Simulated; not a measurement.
# Ir3Ti, ωPBEh: a self-consistent calculation at fixed positions

Program: an electronic-structure code (development build), plane waves with its own PAW datasets. The cell matches entry 1523588 of the Crystallography Open Database, at 1.012 times its volume per atom.

## Input

Lengths are in Å, energies in eV and positions fractional. Keys for the starting density, mixing and convergence are left out.

```yaml
crystal:
  lattice:
    - [3.860456, 0.0, 0.0]
    - [0.0, 3.860456, 0.0]
    - [0.0, 0.0, 3.860456]
  atoms:
    - { symbol: Ir, position: [0.0, 0.5, 0.5] }
    - { symbol: Ir, position: [0.5, 0.0, 0.5] }
    - { symbol: Ir, position: [0.5, 0.5, 0.0] }
    - { symbol: Ti, position: [0.0, 0.0, 0.0] }
kpoints:
  mp_grid: { grid: [3, 3, 3], shift: [0, 0, 0] }
magnetization:
  spin_polarized: false
scf:
  occupations: { method: gaussian, width: 0.0407 }
hamiltonian:
  pseudopotentials: { kind: paw }
  xc: wpbeh
basis:
  ecutwfc: 420
```

## Result

The hybrid ran on the mesh above. Its free energy and density were then corrected to a 5×5×5 mesh, by adding the change that a PBE run showed between the two meshes.

- Free energy: -38281.1154 eV per cell, -9570.2789 eV per atom (its zero depends on the PAW datasets)
- Valence electrons: 63
- k-points at the start of the run: 4
- Spin: not polarised

Electrons near each atom are the smooth valence density's integral over a sphere (radii in Å: Ir 1.40, Ti 1.40). The spheres may overlap, only waves up to 11 Å⁻¹ are summed, and the values aren't ionic charges.

| Atom | Electrons |
|---|---|
| Ir 1 | 16.20 |
| Ir 2 | 16.20 |
| Ir 3 | 16.20 |
| Ti 4 | 11.17 |

Long-wave Fourier components of the smooth valence density, as its integral over the cell times exp(-iG·r), in electrons:

| h k l | d, Å | Re | Im |
|---|---|---|---|
| 0 0 1 | 3.861 | -3.54 | 0.00 |
| 0 1 0 | 3.861 | -3.54 | 0.00 |
| 1 0 0 | 3.861 | -3.54 | 0.00 |
| 0 1 1 | 2.730 | -2.35 | 0.00 |
| 0 1 -1 | 2.730 | -2.35 | 0.00 |
| 1 0 1 | 2.730 | -2.35 | 0.00 |
| 1 0 -1 | 2.730 | -2.35 | 0.00 |
| 1 1 0 | 2.730 | -2.35 | 0.00 |
| 1 -1 0 | 2.730 | -2.35 | 0.00 |
| 1 1 1 | 2.229 | 25.7 | 0.00 |
| 1 1 -1 | 2.229 | 25.7 | 0.00 |
| 1 -1 1 | 2.229 | 25.7 | 0.00 |
| 1 -1 -1 | 2.229 | 25.7 | 0.00 |
| 0 0 2 | 1.930 | 20.3 | 0.00 |

This state isn't known to be the ground state.
